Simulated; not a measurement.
# GaGe2Li2, a composed functional: a self-consistent calculation at fixed positions

Program: an electronic-structure code (development build), plane waves with its own PAW datasets. The cell is a crystal's, with a point defect. It was generated, and needn't be a real material.

## Input

Lengths are in Å, energies in eV and positions fractional. Keys for the starting density, mixing and convergence are left out.

```yaml
crystal:
  lattice:
    - [4.136523, -0.024022, 0.013715]
    - [-2.089065, 3.63008, -0.019294]
    - [0.022282, -0.02333, 6.744966]
  atoms:
    - { symbol: Ga, position: [0.321601, 0.656223, 0.056076] }
    - { symbol: Ge, position: [0.337383, 0.669723, 0.450465] }
    - { symbol: Ge, position: [0.663822, 0.334294, 0.945758] }
    - { symbol: Li, position: [0.992853, 0.991932, 0.252745] }
    - { symbol: Li, position: [0.007237, 0.003149, 0.743663] }
kpoints:
  mp_grid: { grid: [3, 3, 2], shift: [0, 0, 0] }
magnetization:
  spin_polarized: false
scf:
  occupations: { method: fermi_dirac }
hamiltonian:
  pseudopotentials: { kind: paw }
  xc:
    exchange: pbe
    correlation: pbe
    exx: { coeff: 0.271, omega: 0.114 }
basis:
  ecutwfc: 420
```

## Result

The hybrid ran on the mesh above. Its free energy and density were then corrected to a 5×5×3 mesh, by adding the change that a PBE run showed between the two meshes.

- Free energy: -12784.8218 eV per cell, -2556.9644 eV per atom (its zero depends on the PAW datasets)
- Valence electrons: 47
- k-points at the start of the run: 10
- Spin: not polarised

Electrons near each atom are the smooth valence density's integral over a sphere (radii in Å: Ga 1.40, Ge 1.40, Li 1.40). The spheres may overlap, only waves up to 11 Å⁻¹ are summed, and the values aren't ionic charges.

| Atom | Electrons |
|---|---|
| Ga 1 | 12.21 |
| Ge 2 | 12.57 |
| Ge 3 | 12.98 |
| Li 4 | 2.73 |
| Li 5 | 2.56 |

Long-wave Fourier components of the smooth valence density, as its integral over the cell times exp(-iG·r), in electrons:

| h k l | d, Å | Re | Im |
|---|---|---|---|
| 0 0 1 | 6.745 | 10.9 | -3.76 |
| 0 1 0 | 3.618 | -12.0 | 8.38 |
| 1 -1 0 | 3.609 | -11.4 | 8.33 |
| 1 0 0 | 3.573 | -11.3 | -8.79 |
| 0 0 2 | 3.372 | 19.8 | 6.10 |
| 0 1 -1 | 3.197 | -13.6 | -10.6 |
| 1 -1 1 | 3.194 | 3.97 | -7.34 |
| 0 1 1 | 3.179 | 3.17 | -7.47 |
| 1 -1 -1 | 3.170 | -12.8 | -10.4 |
| 1 0 1 | 3.160 | -12.0 | 9.38 |
| 1 0 -1 | 3.155 | 4.29 | 6.87 |
| 1 -1 2 | 2.475 | -8.03 | 3.06 |
| 0 1 -2 | 2.475 | -18.0 | 7.60 |
| 0 1 2 | 2.458 | -8.67 | 3.08 |

This state isn't known to be the ground state.
